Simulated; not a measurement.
# Sb2Se4H2, r2SCAN: a self-consistent calculation at fixed positions

Program: an electronic-structure code (development build), plane waves with its own PAW datasets. The cell is a known structure type with other elements put in, at an estimated volume. It was generated, and needn't be a real material.

## Input

Lengths are in Å, energies in eV and positions fractional. Keys for the starting density, mixing and convergence are left out.

```yaml
crystal:
  lattice:
    - [0.0, 0.0, 6.180323]
    - [3.972506, -3.972506, 3.090162]
    - [3.972506, 3.972506, -3.090162]
  atoms:
    - { symbol: Sb, position: [0.25, 0.0, 0.0] }
    - { symbol: Sb, position: [0.75, 0.0, 0.0] }
    - { symbol: Se, position: [0.6667, 0.5, 0.8334] }
    - { symbol: Se, position: [0.1667, 0.1666, 0.5] }
    - { symbol: Se, position: [0.3333, 0.5, 0.1666] }
    - { symbol: Se, position: [0.8333, 0.8334, 0.5] }
    - { symbol: H, position: [0.75, 0.5, 0.5] }
    - { symbol: H, position: [0.25, 0.5, 0.5] }
kpoints:
  mp_grid: { grid: [4, 3, 3], shift: [0.0, 0.5, 0.5] }
magnetization:
  spin_polarized: false
scf:
  occupations: { method: fermi_dirac }
  lower_state_search: "off"
hamiltonian:
  pseudopotentials: { kind: paw }
  xc: r2scan
basis:
  ecutwfc: 500
```

## Result

- Free energy: -34936.5881 eV per cell, -4367.0735 eV per atom (its zero depends on the PAW datasets)
- Energy extrapolated to zero smearing: -34936.4867 eV per cell
- Valence electrons: 96
- k-points at the start of the run: 14
- Spin: not polarised

Electrons near each atom are the smooth valence density's integral over a sphere (radii in Å: Sb 1.40, Se 1.40, H 0.66). The spheres may overlap, only waves up to 11 Å⁻¹ are summed, and the values aren't ionic charges.

| Atom | Electrons |
|---|---|
| Sb 1 | 12.69 |
| Sb 2 | 12.69 |
| Se 3 | 14.66 |
| Se 4 | 14.66 |
| Se 5 | 14.66 |
| Se 6 | 14.66 |
| H 7 | 0.41 |
| H 8 | 0.41 |

Long-wave Fourier components of the smooth valence density, as its integral over the cell times exp(-iG·r), in electrons:

| h k l | d, Å | Re | Im |
|---|---|---|---|
| 0 1 0 | 5.618 | 8.88 | 0.00 |
| 0 0 1 | 5.618 | 8.88 | 0.00 |
| 0 1 1 | 3.973 | -2.61 | 0.00 |
| 0 1 -1 | 3.973 | -2.61 | 0.00 |
| 2 1 -1 | 3.090 | 25.3 | 0.00 |
| 1 0 -2 | 3.080 | 32.9 | 0.00 |
| 1 2 0 | 3.080 | -32.9 | 0.00 |
| 1 2 -1 | 3.080 | 32.9 | 0.00 |
| 1 0 1 | 3.080 | -32.9 | 0.00 |
| 1 1 1 | 3.080 | 33.0 | 0.00 |
| 1 1 -2 | 3.080 | -32.9 | 0.00 |
| 1 -1 0 | 3.080 | 32.9 | 0.00 |
| 1 -1 -1 | 3.080 | -33.0 | 0.00 |
| 0 2 0 | 2.809 | 28.1 | 0.00 |

This state isn't known to be the ground state.
